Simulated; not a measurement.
# Li2CuO2, PBE0: a self-consistent calculation at fixed positions

Program: an electronic-structure code (development build), plane waves with its own PAW datasets. The cell is strained, with displaced atoms. It was generated, and needn't be a real material.

## Input

Lengths are in Å, energies in eV and positions fractional. Keys for the starting density, mixing and convergence are left out.

```yaml
crystal:
  lattice:
    - [0.026419, 2.795665, -0.01075]
    - [3.52012, 0.033791, -0.01683]
    - [1.794856, 1.432363, -4.50182]
  atoms:
    - { symbol: Li, position: [0.281236, 0.803213, 0.423808] }
    - { symbol: Li, position: [0.695792, 0.207213, 0.579127] }
    - { symbol: Cu, position: [0.019538, 0.539713, 0.997759], spin: 1.0 }
    - { symbol: O, position: [0.343436, 0.352248, 0.295571] }
    - { symbol: O, position: [0.679487, 0.664316, 0.731289] }
kpoints:
  mp_grid: { grid: [4, 3, 2], shift: [0, 0, 0] }
magnetization:
  spin_polarized: true
scf:
  occupations: { method: cold, width: 0.0112 }
hamiltonian:
  pseudopotentials: { kind: paw }
  xc: pbe0
basis:
  ecutwfc: 420
```

## Result

The hybrid ran on the mesh above. Its free energy and density were then corrected to a 7×6×4 mesh, by adding the change that a PBE run showed between the two meshes.

- Free energy: -8170.4169 eV per cell, -1634.0834 eV per atom (its zero depends on the PAW datasets)
- Valence electrons: 37
- k-points at the start of the run: 14
- Spin: collinear
- Total spin moment of the cell: about 1.0 μB

Electrons near each atom are the smooth valence density's integral over a sphere (radii in Å: Li 1.40, Cu 1.40, O 0.95). The spheres may overlap, only waves up to 11 Å⁻¹ are summed, and the values aren't ionic charges. The spin moments are the program's own, from other spheres that don't overlap.

| Atom | Electrons | Spin moment, μB |
|---|---|---|
| Li 1 | 4.37 | 0.00 |
| Li 2 | 4.45 | 0.00 |
| Cu 3 | 19.58 | 0.69 |
| O 4 | 5.81 | 0.14 |
| O 5 | 5.85 | 0.15 |

Long-wave Fourier components of the smooth valence density, as its integral over the cell times exp(-iG·r), in electrons:

| h k l | d, Å | Re | Im |
|---|---|---|---|
| 0 0 1 | 4.488 | 10.2 | 0.45 |
| 0 1 1 | 3.287 | -20.6 | 4.41 |
| 0 1 0 | 3.266 | -18.7 | 3.92 |
| 1 0 1 | 2.675 | 6.51 | -0.53 |
| 1 0 0 | 2.663 | 8.50 | -1.44 |
| 0 1 2 | 2.290 | -8.28 | 1.50 |
| 0 1 -1 | 2.269 | -7.65 | 3.51 |
| 0 0 2 | 2.244 | 7.81 | 1.42 |
| 1 1 1 | 2.209 | -8.11 | 2.80 |
| 1 -1 0 | 2.169 | -8.39 | -2.00 |
| 1 0 2 | 2.050 | 18.5 | -2.21 |
| 1 0 -1 | 2.035 | 19.6 | -1.34 |
| 1 1 2 | 1.992 | -7.59 | 3.82 |
| 1 1 0 | 1.973 | -10.7 | 4.55 |

This state isn't known to be the ground state.
